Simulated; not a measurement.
# O2Sm2Te, PBE: a self-consistent calculation at fixed positions

Program: an electronic-structure code (development build), plane waves with its own PAW datasets. The cell is strained, with displaced atoms. It was generated, and needn't be a real material.

## Input

Lengths are in Å, energies in eV and positions fractional. Keys for the starting density, mixing and convergence are left out.

```yaml
crystal:
  lattice:
    - [0.005798, 3.979302, 0.007534]
    - [3.987508, 0.005798, -0.025351]
    - [2.036772, 1.980627, -6.277904]
  atoms:
    - { symbol: O, position: [0.250462, 0.759445, 0.498981] }
    - { symbol: O, position: [0.727734, 0.249564, 0.509029] }
    - { symbol: Sm, position: [0.329468, 0.344173, 0.324785] }
    - { symbol: Sm, position: [0.672498, 0.67586, 0.671179] }
    - { symbol: Te, position: [0.980835, 0.006266, 0.005945] }
kpoints:
  mp_grid: { grid: [5, 5, 3], shift: [0.0, 0.5, 0.0] }
magnetization:
  spin_polarized: false
scf:
  occupations: { method: fermi_dirac }
  lower_state_search: "off"
hamiltonian:
  pseudopotentials: { kind: paw }
  xc: pbe
basis:
  ecutwfc: 420
```

## Result

- Free energy: -24603.9162 eV per cell, -4920.7832 eV per atom (its zero depends on the PAW datasets)
- Energy extrapolated to zero smearing: -24603.1948 eV per cell
- Valence electrons: 60
- k-points at the start of the run: 38
- Spin: not polarised

Electrons near each atom are the smooth valence density's integral over a sphere (radii in Å: O 0.95, Sm 1.40, Te 1.40). The spheres may overlap, only waves up to 11 Å⁻¹ are summed, and the values aren't ionic charges.

| Atom | Electrons |
|---|---|
| O 1 | 5.72 |
| O 2 | 5.72 |
| Sm 3 | 13.81 |
| Sm 4 | 13.86 |
| Te 5 | 14.16 |

Long-wave Fourier components of the smooth valence density, as its integral over the cell times exp(-iG·r), in electrons:

| h k l | d, Å | Re | Im |
|---|---|---|---|
| 0 0 1 | 6.269 | -9.89 | -0.40 |
| 0 1 1 | 3.814 | 0.13 | -0.31 |
| 1 0 0 | 3.797 | 0.55 | 1.38 |
| 1 0 1 | 3.789 | -0.12 | 0.89 |
| 0 1 0 | 3.786 | 1.02 | 0.21 |
| 0 0 2 | 3.134 | 8.71 | -1.47 |
| 0 1 2 | 2.903 | 25.6 | -1.64 |
| 1 0 -1 | 2.887 | 26.6 | 1.20 |
| 1 0 2 | 2.876 | 25.5 | 0.74 |
| 0 1 -1 | 2.867 | 25.0 | -1.27 |
| 1 1 1 | 2.821 | 16.4 | -0.66 |
| 1 -1 0 | 2.812 | 16.3 | 1.48 |
| 1 1 2 | 2.578 | 10.2 | 0.23 |
| 1 -1 -1 | 2.577 | 8.63 | 2.24 |

This state isn't known to be the ground state.
